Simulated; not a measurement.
# O6Tl6Zn2C2, r2SCAN: a self-consistent calculation at fixed positions

Program: an electronic-structure code (development build), plane waves with its own PAW datasets. The cell is a known structure type with other elements put in, at an estimated volume. It was generated, and needn't be a real material.

## Input

Lengths are in Å, energies in eV and positions fractional. Keys for the starting density, mixing and convergence are left out.

```yaml
crystal:
  lattice:
    - [3.856033, 6.498123, 0.0]
    - [-3.751693, 6.498123, 0.0]
    - [0.0, 0.0, 6.147975]
  atoms:
    - { symbol: O, position: [0.6764, 0.5051, 0.25] }
    - { symbol: O, position: [0.3236, 0.4949, 0.75] }
    - { symbol: O, position: [0.8114, 0.1746, 0.25] }
    - { symbol: O, position: [0.1886, 0.8254, 0.75] }
    - { symbol: O, position: [0.0142, 0.3028, 0.25] }
    - { symbol: O, position: [0.9858, 0.6972, 0.75] }
    - { symbol: Tl, position: [0.25, 0.908, 0.25] }
    - { symbol: Tl, position: [0.75, 0.092, 0.75] }
    - { symbol: Tl, position: [0.8417, 0.7471, 0.25] }
    - { symbol: Tl, position: [0.1583, 0.2529, 0.75] }
    - { symbol: Zn, position: [0.5, 0.0, 0.0] }
    - { symbol: Zn, position: [0.5, 0.0, 0.5] }
    - { symbol: C, position: [0.8303, 0.3271, 0.25] }
    - { symbol: C, position: [0.1697, 0.6729, 0.75] }
    - { symbol: Tl, position: [0.4074, 0.3437, 0.25] }
    - { symbol: Tl, position: [0.5926, 0.6563, 0.75] }
kpoints:
  mp_grid: { grid: [3, 3, 3], shift: [0.0, 0.0, 0.5] }
magnetization:
  spin_polarized: false
scf:
  occupations: { method: fermi_dirac }
  lower_state_search: "off"
hamiltonian:
  pseudopotentials: { kind: paw }
  xc: r2scan
basis:
  ecutwfc: 500
```

## Result

- Free energy: -79312.8275 eV per cell, -4957.0517 eV per atom (its zero depends on the PAW datasets)
- Energy extrapolated to zero smearing: -79312.7370 eV per cell
- Valence electrons: 146
- k-points at the start of the run: 10
- Spin: not polarised

Electrons near each atom are the smooth valence density's integral over a sphere (radii in Å: O 0.95, Tl 1.40, Zn 1.40, C 1.06). The spheres may overlap, only waves up to 11 Å⁻¹ are summed, and the values aren't ionic charges.

| Atom | Electrons |
|---|---|
| O 1 | 5.96 |
| O 2 | 5.96 |
| O 3 | 6.05 |
| O 4 | 6.05 |
| O 5 | 5.90 |
| O 6 | 5.90 |
| Tl 7 | 11.19 |
| Tl 8 | 11.19 |
| Tl 9 | 11.18 |
| Tl 10 | 11.18 |
| Zn 11 | 11.28 |
| Zn 12 | 11.28 |
| C 13 | 6.22 |
| C 14 | 6.22 |
| Tl 15 | 11.19 |
| Tl 16 | 11.19 |

Long-wave Fourier components of the smooth valence density, as its integral over the cell times exp(-iG·r), in electrons:

| h k l | d, Å | Re | Im |
|---|---|---|---|
| 1 0 0 | 6.588 | -14.5 | 0.00 |
| 0 1 0 | 6.543 | 14.7 | 0.00 |
| 1 1 0 | 6.498 | -13.3 | 0.00 |
| 1 0 1 | 4.495 | 9.91 | 0.00 |
| 1 0 -1 | 4.495 | -9.91 | 0.00 |
| 0 1 1 | 4.480 | -10.7 | 0.00 |
| 0 1 -1 | 4.480 | 10.7 | 0.00 |
| 1 1 1 | 4.466 | -10.1 | 0.00 |
| 1 1 -1 | 4.466 | 10.1 | 0.00 |
| 1 -1 0 | 3.804 | -7.72 | 0.00 |
| 2 1 0 | 3.778 | 7.87 | 0.00 |
| 1 2 0 | 3.752 | -8.93 | 0.00 |
| 2 0 0 | 3.294 | -3.00 | 0.00 |
| 0 2 0 | 3.271 | -3.04 | 0.00 |

This state isn't known to be the ground state.
